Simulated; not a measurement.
# HoH2, PBE: a self-consistent calculation at fixed positions

Program: an electronic-structure code (development build), plane waves with its own PAW datasets. The cell is a known structure type with other elements put in, then strained and with its atoms displaced. It was generated, and needn't be a real material.

## Input

Lengths are in Å, energies in eV and positions fractional. Keys for the starting density, mixing and convergence are left out.

```yaml
crystal:
  lattice:
    - [0.113725, 2.569932, 2.46675]
    - [2.751376, 0.0098, 2.570676]
    - [2.742373, 2.664854, 0.018803]
  atoms:
    - { symbol: Ho, position: [0.010092, 0.994774, 0.928635] }
    - { symbol: H, position: [0.278655, 0.19569, 0.279685] }
    - { symbol: H, position: [0.761626, 0.738745, 0.749463] }
kpoints:
  mp_grid: { grid: [6, 6, 6], shift: [0.0, 0.0, 0.0] }
magnetization:
  spin_polarized: false
scf:
  occupations: { method: fermi_dirac }
  lower_state_search: "off"
hamiltonian:
  pseudopotentials: { kind: paw }
  xc: pbe
basis:
  ecutwfc: 420
```

## Result

- Free energy: -11350.2214 eV per cell, -3783.4071 eV per atom (its zero depends on the PAW datasets)
- Energy extrapolated to zero smearing: -11349.8913 eV per cell
- Valence electrons: 23
- k-points at the start of the run: 112
- Spin: not polarised

Electrons near each atom are the smooth valence density's integral over a sphere (radii in Å: Ho 1.40, H 0.66). The spheres may overlap, only waves up to 11 Å⁻¹ are summed, and the values aren't ionic charges.

| Atom | Electrons |
|---|---|
| Ho 1 | 19.03 |
| H 2 | 0.71 |
| H 3 | 0.70 |

Long-wave Fourier components of the smooth valence density, as the integral over the cell of the density times exp(-iG·r), in electrons:

| h k l | d, Å | Re | Im |
|---|---|---|---|
| 1 1 1 | 3.053 | 12.6 | 5.57 |
| 0 1 0 | 3.045 | 13.9 | 0.50 |
| 0 0 1 | 3.026 | 12.2 | 5.91 |
| 1 0 0 | 2.883 | 13.1 | -0.83 |
| 0 1 1 | 2.686 | 9.68 | 5.66 |
| 1 0 1 | 2.610 | 10.0 | 4.94 |
| 1 1 0 | 2.506 | 10.5 | -0.47 |
| 1 1 2 | 1.911 | 6.70 | 6.70 |
| 1 2 1 | 1.878 | 8.73 | 3.97 |
| 0 1 -1 | 1.840 | 8.56 | -3.18 |
| 1 -1 0 | 1.835 | 9.20 | -1.08 |
| 1 0 -1 | 1.790 | 7.91 | -4.01 |
| 2 1 1 | 1.777 | 8.36 | 2.68 |
| 1 2 2 | 1.641 | 4.44 | 5.54 |

This state isn't known to be the ground state. Spin polarisation was switched off, and a magnetic state may lie much lower.
